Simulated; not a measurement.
# K2Se6Y2Zn2, r2SCAN: a self-consistent calculation at fixed positions

Program: an electronic-structure code (development build), plane waves with its own PAW datasets. The cell is a known structure type with other elements put in, then strained and with its atoms displaced. It was generated, and needn't be a real material.

## Input

Lengths are in Å, energies in eV and positions fractional. Keys for the starting density, mixing and convergence are left out.

```yaml
crystal:
  lattice:
    - [4.016809, 0.043693, -0.025522]
    - [1.92497, -8.075609, 0.076026]
    - [0.067355, 0.12271, -11.183002]
  atoms:
    - { symbol: K, position: [0.725729, 0.51694, 0.738318] }
    - { symbol: K, position: [0.259021, 0.476161, 0.24932] }
    - { symbol: Se, position: [0.394411, 0.231173, 0.960418] }
    - { symbol: Se, position: [0.52731, 0.806227, 0.426843] }
    - { symbol: Se, position: [0.597029, 0.762808, 0.053278] }
    - { symbol: Se, position: [0.391926, 0.204661, 0.545549] }
    - { symbol: "Y", position: [0.984347, 0.016302, 0.007519] }
    - { symbol: "Y", position: [0.99603, 0.991162, 0.507314] }
    - { symbol: Se, position: [0.008928, 0.911335, 0.738405] }
    - { symbol: Se, position: [0.982458, 0.133856, 0.245104] }
    - { symbol: Zn, position: [0.411347, 0.073688, 0.74635] }
    - { symbol: Zn, position: [0.538423, 0.917512, 0.265495] }
kpoints:
  mp_grid: { grid: [5, 3, 2], shift: [0.0, 0.5, 0.0] }
magnetization:
  spin_polarized: false
scf:
  occupations: { method: cold, width: 0.043 }
  lower_state_search: "off"
hamiltonian:
  pseudopotentials: { kind: paw }
  xc: r2scan
basis:
  ecutwfc: 500
```

## Result

- Free energy: -50341.0617 eV per cell, -4195.0885 eV per atom (its zero depends on the PAW datasets)
- Energy extrapolated to zero smearing: -50341.0617 eV per cell
- Valence electrons: 160
- k-points at the start of the run: 16
- Spin: not polarised

Electrons near each atom are the smooth valence density's integral over a sphere (radii in Å: K 1.40, Se 1.40, Y 1.40, Zn 1.40). The spheres may overlap, only waves up to 11 Å⁻¹ are summed, and the values aren't ionic charges.

| Atom | Electrons |
|---|---|
| K 1 | 7.76 |
| K 2 | 7.79 |
| Se 3 | 15.13 |
| Se 4 | 15.54 |
| Se 5 | 15.04 |
| Se 6 | 15.21 |
| Y 7 | 8.80 |
| Y 8 | 9.05 |
| Se 9 | 15.25 |
| Se 10 | 15.11 |
| Zn 11 | 11.32 |
| Zn 12 | 11.56 |

Long-wave Fourier components of the smooth valence density, as its integral over the cell times exp(-iG·r), in electrons:

| h k l | d, Å | Re | Im |
|---|---|---|---|
| 0 0 1 | 11.180 | -1.64 | -3.90 |
| 0 1 0 | 8.095 | 58.6 | -3.86 |
| 0 1 -1 | 6.625 | -15.2 | -3.74 |
| 0 1 1 | 6.490 | 1.05 | 0.08 |
| 0 0 2 | 5.590 | -2.24 | -2.55 |
| 0 1 -2 | 4.647 | 1.57 | -2.26 |
| 0 1 2 | 4.554 | -4.60 | -1.48 |
| 0 2 0 | 4.047 | -5.49 | -0.33 |
| 1 0 0 | 3.917 | -22.7 | -7.68 |
| 1 1 0 | 3.879 | -18.7 | -9.89 |
| 0 2 -1 | 3.832 | -8.12 | -15.8 |
| 0 2 1 | 3.779 | -4.70 | 4.58 |
| 0 0 3 | 3.727 | 11.4 | -4.78 |
| 1 0 1 | 3.716 | 6.48 | 9.05 |

This state isn't known to be the ground state.
